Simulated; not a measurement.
# O8Cu2Cr4, LDA: a self-consistent calculation at fixed positions

Program: an electronic-structure code (development build), plane waves with its own PAW datasets. The cell matches entry 2310653 of the Crystallography Open Database, at 1.036 times its volume per atom.

## Input

Lengths are in Å, energies in eV and positions fractional. Keys for the starting density, mixing and convergence are left out.

```yaml
crystal:
  lattice:
    - [-3.05592081, 3.05592081, 3.93626886]
    - [3.05592081, -3.05592081, 3.93626886]
    - [3.05592081, 3.05592081, -3.93626886]
  atoms:
    - { symbol: O, position: [0.148, 0.4, 0.308] }
    - { symbol: O, position: [0.6, 0.908, 0.748] }
    - { symbol: O, position: [0.092, 0.84, 0.692] }
    - { symbol: O, position: [0.16, 0.852, 0.252] }
    - { symbol: O, position: [0.602, 0.41, 0.752] }
    - { symbol: O, position: [0.15, 0.398, 0.808] }
    - { symbol: O, position: [0.658, 0.85, 0.248] }
    - { symbol: O, position: [0.59, 0.342, 0.192] }
    - { symbol: Cu, position: [0.0, 0.0, 0.0] }
    - { symbol: Cu, position: [0.75, 0.25, 0.5] }
    - { symbol: Cr, position: [0.375, 0.65, 0.775] }
    - { symbol: Cr, position: [0.35, 0.125, 0.725] }
    - { symbol: Cr, position: [0.875, 0.6, 0.225] }
    - { symbol: Cr, position: [0.4, 0.625, 0.275] }
kpoints:
  mp_grid: { grid: [4, 4, 4], shift: [0.5, 0.5, 0.5] }
magnetization:
  spin_polarized: false
scf:
  occupations: { method: fermi_dirac }
hamiltonian:
  pseudopotentials: { kind: paw }
  xc: lda
basis:
  ecutwfc: 420
```

## Result

- Free energy: -30843.4116 eV per cell, -2203.1008 eV per atom (its zero depends on the PAW datasets)
- Energy extrapolated to zero smearing: -30843.0856 eV per cell
- Valence electrons: 142
- k-points at the start of the run: 11
- Spin: not polarised

Electrons near each atom are the smooth valence density's integral over a sphere (radii in Å: O 0.95, Cu 1.40, Cr 1.40). The spheres may overlap, only waves up to 11 Å⁻¹ are summed, and the values aren't ionic charges.

| Atom | Electrons |
|---|---|
| O 1 | 5.64 |
| O 2 | 5.64 |
| O 3 | 5.64 |
| O 4 | 5.64 |
| O 5 | 5.64 |
| O 6 | 5.64 |
| O 7 | 5.64 |
| O 8 | 5.64 |
| Cu 9 | 18.98 |
| Cu 10 | 18.98 |
| Cr 11 | 13.86 |
| Cr 12 | 13.86 |
| Cr 13 | 13.86 |
| Cr 14 | 13.86 |

Long-wave Fourier components of the smooth valence density, as its integral over the cell times exp(-iG·r), in electrons:

| h k l | d, Å | Re | Im |
|---|---|---|---|
| 0 1 0 | 4.828 | -1.70 | 1.70 |
| 0 1 -1 | 4.828 | -1.70 | -1.70 |
| 1 0 0 | 4.828 | -1.70 | -1.70 |
| 1 0 -1 | 4.828 | -1.70 | 1.70 |
| 1 -1 1 | 3.056 | 28.5 | 0.00 |
| 1 -1 -1 | 3.056 | 28.5 | 0.00 |
| 0 2 -1 | 2.910 | 28.2 | -0.33 |
| 1 1 0 | 2.910 | 28.2 | 0.33 |
| 1 1 -2 | 2.910 | 28.2 | 0.33 |
| 2 0 -1 | 2.910 | 28.2 | -0.33 |
| 1 0 1 | 2.582 | 25.6 | -20.0 |
| 0 1 1 | 2.582 | 20.0 | 25.6 |
| 0 1 -2 | 2.582 | 25.6 | -20.0 |
| 2 -1 0 | 2.582 | 20.0 | -25.6 |

This state isn't known to be the ground state.
